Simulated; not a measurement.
# Si2Pt2Th, PBE: a self-consistent calculation at fixed positions

Program: an electronic-structure code (development build), plane waves with its own PAW datasets. The cell is disordered. It was generated, and needn't be a real material.

## Input

Lengths are in Å, energies in eV and positions fractional. Keys for the starting density, mixing and convergence are left out.

```yaml
crystal:
  lattice:
    - [4.261353, -0.013764, -0.224431]
    - [-1.50123, 4.770767, -0.432517]
    - [-0.462195, 0.149157, 4.677872]
  atoms:
    - { symbol: Si, position: [0.547156, 0.923028, 0.253901] }
    - { symbol: Si, position: [0.647658, 0.27643, 0.605116] }
    - { symbol: Pt, position: [0.10216, 0.674082, 0.510063] }
    - { symbol: Pt, position: [0.706364, 0.84019, 0.78757] }
    - { symbol: Th, position: [0.271207, 0.348008, 0.040618] }
kpoints:
  mp_grid: { grid: [5, 4, 4], shift: [0.0, 0.5, 0.0] }
magnetization:
  spin_polarized: false
scf:
  occupations: { method: fermi_dirac, width: 0.0126 }
  lower_state_search: "off"
hamiltonian:
  pseudopotentials: { kind: paw }
  xc: pbe
basis:
  ecutwfc: 420
```

## Result

- Free energy: -39553.4550 eV per cell, -7910.6910 eV per atom (its zero depends on the PAW datasets)
- Energy extrapolated to zero smearing: -39553.4546 eV per cell
- Valence electrons: 56
- k-points at the start of the run: 40
- Spin: not polarised

Electrons near each atom are the smooth valence density's integral over a sphere (radii in Å: Si 1.40, Pt 1.40, Th 1.40). The spheres may overlap, only waves up to 11 Å⁻¹ are summed, and the values aren't ionic charges.

| Atom | Electrons |
|---|---|
| Si 1 | 3.77 |
| Si 2 | 3.76 |
| Pt 3 | 17.19 |
| Pt 4 | 17.27 |
| Th 5 | 8.67 |

Long-wave Fourier components of the smooth valence density, as its integral over the cell times exp(-iG·r), in electrons:

| h k l | d, Å | Re | Im |
|---|---|---|---|
| 0 1 0 | 4.780 | -1.42 | 17.9 |
| 0 0 1 | 4.636 | -6.01 | 12.2 |
| 1 0 0 | 4.018 | 3.22 | 0.89 |
| 1 -1 0 | 3.676 | -0.57 | 6.38 |
| 0 1 -1 | 3.460 | 14.6 | -16.3 |
| 1 0 -1 | 3.321 | 1.93 | 6.00 |
| 0 1 1 | 3.210 | -5.05 | -5.23 |
| 1 -1 -1 | 3.022 | 21.5 | 3.04 |
| 1 0 1 | 2.814 | -19.0 | 3.21 |
| 1 -1 1 | 2.757 | 7.98 | 13.4 |
| 1 1 0 | 2.697 | -9.94 | 14.8 |
| 1 1 -1 | 2.505 | -2.62 | 0.10 |
| 1 -2 0 | 2.400 | 6.91 | 8.17 |
| 0 2 0 | 2.390 | -9.24 | 3.11 |

This state isn't known to be the ground state.
